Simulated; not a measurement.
# KYb2NiO5, r2SCAN: a self-consistent calculation at fixed positions

Program: an electronic-structure code (development build), plane waves with its own PAW datasets. The cell is a known structure type with other elements put in, then strained and with its atoms displaced. It was generated, and needn't be a real material.

## Input

Lengths are in Å, energies in eV and positions fractional. Keys for the starting density, mixing and convergence are left out.

```yaml
crystal:
  lattice:
    - [0.019669, 5.738002, -0.015071]
    - [3.832208, 0.012907, -0.037195]
    - [1.980765, 2.890033, -5.609519]
  atoms:
    - { symbol: K, position: [0.505157, 0.493694, 0.013103] }
    - { symbol: Yb, position: [0.20045, 0.72868, 0.590315] }
    - { symbol: Yb, position: [0.792038, 0.320904, 0.407469] }
    - { symbol: Ni, position: [0.997503, 0.060241, 0.998853] }
    - { symbol: O, position: [0.380664, 0.170985, 0.678838] }
    - { symbol: O, position: [0.913243, 0.128477, 0.70278] }
    - { symbol: O, position: [0.585768, 0.783862, 0.334379] }
    - { symbol: O, position: [0.086283, 0.860898, 0.295571] }
    - { symbol: O, position: [0.008857, 0.477107, 0.012037] }
kpoints:
  mp_grid: { grid: [4, 5, 3], shift: [0.0, 0.5, 0.0] }
magnetization:
  spin_polarized: false
scf:
  occupations: { method: fermi_dirac }
  lower_state_search: standard
hamiltonian:
  pseudopotentials: { kind: paw }
  xc: r2scan
basis:
  ecutwfc: 500
```

## Result

- Free energy: -37848.7340 eV per cell, -4205.4149 eV per atom (its zero depends on the PAW datasets)
- Energy extrapolated to zero smearing: -37848.4988 eV per cell
- Valence electrons: 105
- k-points at the start of the run: 31
- Spin: not polarised

Electrons near each atom are the smooth valence density's integral over a sphere (radii in Å: K 1.40, Yb 1.40, Ni 1.38, O 0.95). The spheres may overlap, only waves up to 11 Å⁻¹ are summed, and the values aren't ionic charges.

| Atom | Electrons |
|---|---|
| K 1 | 7.86 |
| Yb 2 | 22.22 |
| Yb 3 | 22.18 |
| Ni 4 | 18.24 |
| O 5 | 5.65 |
| O 6 | 5.64 |
| O 7 | 5.68 |
| O 8 | 5.64 |
| O 9 | 5.87 |

Long-wave Fourier components of the smooth valence density, as its integral over the cell times exp(-iG·r), in electrons:

| h k l | d, Å | Re | Im |
|---|---|---|---|
| 0 0 1 | 5.582 | -14.5 | -0.95 |
| 1 0 1 | 5.114 | 27.7 | 1.39 |
| 1 0 0 | 5.093 | 26.6 | -0.49 |
| 0 1 1 | 3.646 | 4.59 | -2.98 |
| 0 1 0 | 3.603 | 2.68 | -3.97 |
| 1 1 1 | 3.196 | -20.9 | -1.20 |
| 1 -1 0 | 3.177 | -15.5 | -0.30 |
| 1 0 2 | 3.130 | -16.9 | -0.53 |
| 1 0 -1 | 3.115 | -11.5 | -0.69 |
| 2 0 1 | 2.869 | 36.8 | -0.81 |
| 1 1 2 | 2.797 | 38.3 | -7.12 |
| 0 0 2 | 2.791 | 22.7 | -0.73 |
| 1 -1 -1 | 2.777 | 37.4 | 9.66 |
| 1 1 0 | 2.751 | 39.4 | -9.84 |

This state isn't known to be the ground state.
